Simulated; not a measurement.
# Ag2Cr4Te7S, r2SCAN: a self-consistent calculation at fixed positions

Program: an electronic-structure code (development build), plane waves with its own PAW datasets. The cell is a crystal's, with a point defect. It was generated, and needn't be a real material.

## Input

Lengths are in Å, energies in eV and positions fractional. Keys for the starting density, mixing and convergence are left out.

```yaml
crystal:
  lattice:
    - [-0.298219, 5.790033, 5.87417]
    - [5.749628, 0.073153, 5.502798]
    - [5.888333, 5.557367, -0.065552]
  atoms:
    - { symbol: Ag, position: [0.069354, 0.139565, 0.151088] }
    - { symbol: Ag, position: [0.874747, 0.876981, 0.871652] }
    - { symbol: Cr, position: [0.523174, 0.519306, 0.46326], spin: 3.0 }
    - { symbol: Cr, position: [0.984074, 0.48887, 0.549887], spin: -3.0 }
    - { symbol: Cr, position: [0.437064, 0.54241, 0.026009], spin: 3.0 }
    - { symbol: Cr, position: [0.466907, 0.044815, 0.448953], spin: -3.0 }
    - { symbol: Te, position: [0.274734, 0.237565, 0.258201] }
    - { symbol: Te, position: [0.339318, 0.707513, 0.738571] }
    - { symbol: Te, position: [0.257533, 0.258476, 0.69574] }
    - { symbol: Te, position: [0.714707, 0.32797, 0.747287] }
    - { symbol: S, position: [0.707873, 0.29518, 0.260857] }
    - { symbol: Te, position: [0.729762, 0.74115, 0.753927] }
    - { symbol: Te, position: [0.225537, 0.746202, 0.274018] }
    - { symbol: Te, position: [0.750223, 0.719974, 0.267627] }
kpoints:
  mp_grid: { grid: [3, 3, 3], shift: [0.0, 0.0, 0.5] }
magnetization:
  spin_polarized: true
scf:
  occupations: { method: cold, width: 0.0166 }
hamiltonian:
  pseudopotentials: { kind: paw }
  xc: r2scan
total_charge: 2
basis:
  ecutwfc: 500
```

## Result

- Free energy: -78625.6467 eV per cell, -5616.1176 eV per atom (its zero depends on the PAW datasets)
- Energy extrapolated to zero smearing: -78625.6467 eV per cell
- Valence electrons: 210
- k-points at the start of the run: 14
- Spin: collinear

Electrons near each atom are the smooth valence density's integral over a sphere (radii in Å: Ag 1.40, Cr 1.40, Te 1.40, S 1.32). The spheres may overlap, only waves up to 11 Å⁻¹ are summed, and the values aren't ionic charges. The spin moments are the program's own, from other spheres that don't overlap.

| Atom | Electrons | Spin moment, μB |
|---|---|---|
| Ag 1 | 18.00 | 0.08 |
| Ag 2 | 17.98 | 0.05 |
| Cr 3 | 13.10 | -2.95 |
| Cr 4 | 13.15 | -2.97 |
| Cr 5 | 13.23 | -2.84 |
| Cr 6 | 13.32 | -2.65 |
| Te 7 | 14.33 | 0.14 |
| Te 8 | 14.21 | 0.14 |
| Te 9 | 14.09 | 0.18 |
| Te 10 | 14.09 | 0.16 |
| S 11 | 5.10 | 0.30 |
| Te 12 | 14.01 | 0.23 |
| Te 13 | 14.11 | 0.19 |
| Te 14 | 14.11 | 0.20 |

Long-wave Fourier components of the smooth valence density, as its integral over the cell times exp(-iG·r), in electrons:

| h k l | d, Å | Re | Im |
|---|---|---|---|
| 1 0 0 | 7.008 | -10.6 | -6.59 |
| 0 0 1 | 6.634 | -12.2 | 1.71 |
| 1 1 1 | 6.557 | 14.2 | 8.60 |
| 0 1 0 | 6.434 | -16.8 | 9.29 |
| 0 1 1 | 5.954 | 3.96 | -3.07 |
| 1 1 0 | 5.704 | -5.26 | -10.0 |
| 1 0 1 | 5.630 | -8.64 | 2.44 |
| 1 0 -1 | 4.279 | 40.7 | 6.97 |
| 1 -1 0 | 4.142 | 42.2 | 1.00 |
| 2 1 1 | 4.116 | -38.7 | -30.4 |
| 1 1 2 | 4.042 | -21.2 | 11.4 |
| 1 2 1 | 3.975 | -24.0 | -7.72 |
| 0 1 -1 | 3.906 | 24.6 | 16.6 |
| 1 -1 -1 | 3.679 | 36.6 | 22.0 |

This state isn't known to be the ground state.
